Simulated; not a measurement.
# Tl2Tm2, PBE +U: a self-consistent calculation at fixed positions

Program: an electronic-structure code (development build), plane waves with its own PAW datasets. The cell matches entry 1539722 of the Crystallography Open Database, at 0.992 times its volume per atom.

## Input

Lengths are in Å, energies in eV and positions fractional. Keys for the starting density, mixing and convergence are left out.

```yaml
crystal:
  lattice:
    - [7.63447537, 0.0, 0.0]
    - [0.0, 3.81723769, 0.0]
    - [0.0, 0.0, 3.81723769]
  atoms:
    - { symbol: Tl, position: [0.0, 0.0, 0.0] }
    - { symbol: Tl, position: [0.5, 0.0, 0.0] }
    - { symbol: Tm, position: [0.25, 0.5, 0.5], spin: 2.0 }
    - { symbol: Tm, position: [0.75, 0.5, 0.5], spin: -2.0 }
kpoints:
  mp_grid: { grid: [3, 5, 5], shift: [0.0, 0.0, 0.0] }
magnetization:
  spin_polarized: true
scf:
  occupations: { method: gaussian, width: 0.013 }
hamiltonian:
  pseudopotentials: { kind: paw }
  xc: pbe
  hubbard:
    projectors: all-electron-ortho-atomic
    sites: [{ species: Tm, l: f, u: 7.69, j: 0.99 }]
basis:
  ecutwfc: 420
```

## Result

- Free energy: -48711.9452 eV per cell, -12177.9863 eV per atom (its zero depends on the PAW datasets)
- Energy extrapolated to zero smearing: -48711.9452 eV per cell
- Valence electrons: 72
- k-points at the start of the run: 38 (the crystal's symmetry wasn't imposed)
- Spin: collinear
- Total spin moment of the cell: about 0.0 μB

Electrons near each atom are the smooth valence density's integral over a sphere (radii in Å: Tl 1.40, Tm 1.40). The spheres may overlap, only waves up to 11 Å⁻¹ are summed, and the values aren't ionic charges. The spin moments are the program's own, from other spheres that don't overlap.

| Atom | Electrons | Spin moment, μB |
|---|---|---|
| Tl 1 | 11.42 | 0.00 |
| Tl 2 | 11.42 | 0.00 |
| Tm 3 | 20.91 | 1.02 |
| Tm 4 | 20.91 | -1.02 |

Long-wave Fourier components of the smooth valence density, as its integral over the cell times exp(-iG·r), in electrons:

| h k l | d, Å | Re | Im |
|---|---|---|---|
| 0 0 1 | 3.817 | -18.4 | 0.00 |
| 0 1 0 | 3.817 | -18.4 | 0.00 |
| 2 0 0 | 3.817 | -18.4 | 0.00 |
| 0 1 1 | 2.699 | 42.0 | 0.00 |
| 0 1 -1 | 2.699 | 42.0 | 0.00 |
| 2 0 1 | 2.699 | 41.9 | 0.00 |
| 2 0 -1 | 2.699 | 41.9 | 0.00 |
| 2 1 0 | 2.699 | 41.9 | 0.00 |
| 2 -1 0 | 2.699 | 41.9 | 0.00 |
| 2 1 1 | 2.204 | -16.9 | 0.00 |
| 2 1 -1 | 2.204 | -16.9 | 0.00 |
| 2 -1 1 | 2.204 | -16.9 | 0.00 |
| 2 -1 -1 | 2.204 | -16.9 | 0.00 |
| 3 0 1 | 2.117 | 0.00 | 0.03 |

This state isn't known to be the ground state. An open f shell has many self-consistent states, and a run often ends in a higher one.
